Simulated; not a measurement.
# O4F4Sb4, r2SCAN: a self-consistent calculation at fixed positions

Program: an electronic-structure code (development build), plane waves with its own PAW datasets. The cell is disordered. It was generated, and needn't be a real material.

## Input

Lengths are in Å, energies in eV and positions fractional. Keys for the starting density, mixing and convergence are left out.

```yaml
crystal:
  lattice:
    - [7.047299, 0.295946, 0.450412]
    - [-0.421249, 5.581739, -0.628015]
    - [-0.541988, -0.129889, 5.180091]
  atoms:
    - { symbol: O, position: [0.077522, 0.697298, 0.784164] }
    - { symbol: O, position: [0.313656, 0.358999, 0.307137] }
    - { symbol: O, position: [0.46914, 0.925766, 0.954014] }
    - { symbol: O, position: [0.630162, 0.29234, 0.078034] }
    - { symbol: F, position: [0.450835, 0.579756, 0.06782] }
    - { symbol: F, position: [0.018655, 0.066894, 0.490767] }
    - { symbol: F, position: [0.353744, 0.296298, 0.808404] }
    - { symbol: F, position: [0.686691, 0.059528, 0.742917] }
    - { symbol: Sb, position: [0.004398, 0.275854, 0.974277] }
    - { symbol: Sb, position: [0.806344, 0.784852, 0.136738] }
    - { symbol: Sb, position: [0.644607, 0.485056, 0.585923] }
    - { symbol: Sb, position: [0.367006, 0.914904, 0.446865] }
kpoints:
  mp_grid: { grid: [3, 3, 4], shift: [0.0, 0.5, 0.5] }
magnetization:
  spin_polarized: false
scf:
  occupations: { method: fermi_dirac, width: 0.0505 }
  lower_state_search: "off"
hamiltonian:
  pseudopotentials: { kind: paw }
  xc: r2scan
basis:
  ecutwfc: 500
```

## Result

- Free energy: -31486.3905 eV per cell, -2623.8659 eV per atom (its zero depends on the PAW datasets)
- Energy extrapolated to zero smearing: -31486.3598 eV per cell
- Valence electrons: 112
- k-points at the start of the run: 18
- Spin: not polarised

Electrons near each atom are the smooth valence density's integral over a sphere (radii in Å: O 0.95, F 0.96, Sb 1.40). The spheres may overlap, only waves up to 11 Å⁻¹ are summed, and the values aren't ionic charges.

| Atom | Electrons |
|---|---|
| O 1 | 5.29 |
| O 2 | 5.30 |
| O 3 | 5.27 |
| O 4 | 5.28 |
| F 5 | 6.55 |
| F 6 | 6.62 |
| F 7 | 6.61 |
| F 8 | 6.63 |
| Sb 9 | 12.49 |
| Sb 10 | 12.64 |
| Sb 11 | 12.59 |
| Sb 12 | 12.44 |

Long-wave Fourier components of the smooth valence density, as the integral over the cell of the density times exp(-iG·r), in electrons:

| h k l | d, Å | Re | Im |
|---|---|---|---|
| 1 0 0 | 7.054 | -12.2 | 5.67 |
| 0 1 0 | 5.581 | 1.58 | -5.12 |
| 0 0 1 | 5.162 | 8.81 | 3.91 |
| 1 -1 0 | 4.478 | 10.3 | 0.39 |
| 1 1 0 | 4.282 | 0.52 | -7.41 |
| 1 0 -1 | 4.262 | 7.86 | 6.46 |
| 1 0 1 | 4.075 | 5.27 | 7.68 |
| 0 1 -1 | 4.061 | -16.2 | -3.14 |
| 0 1 1 | 3.566 | 1.61 | -4.78 |
| 2 0 0 | 3.527 | 7.02 | 6.12 |
| 1 1 -1 | 3.525 | -7.25 | 7.48 |
| 1 -1 1 | 3.514 | 2.87 | 5.23 |
| 1 -1 -1 | 3.265 | -2.22 | 25.3 |
| 1 1 1 | 3.106 | -13.9 | 13.6 |

This state isn't known to be the ground state.
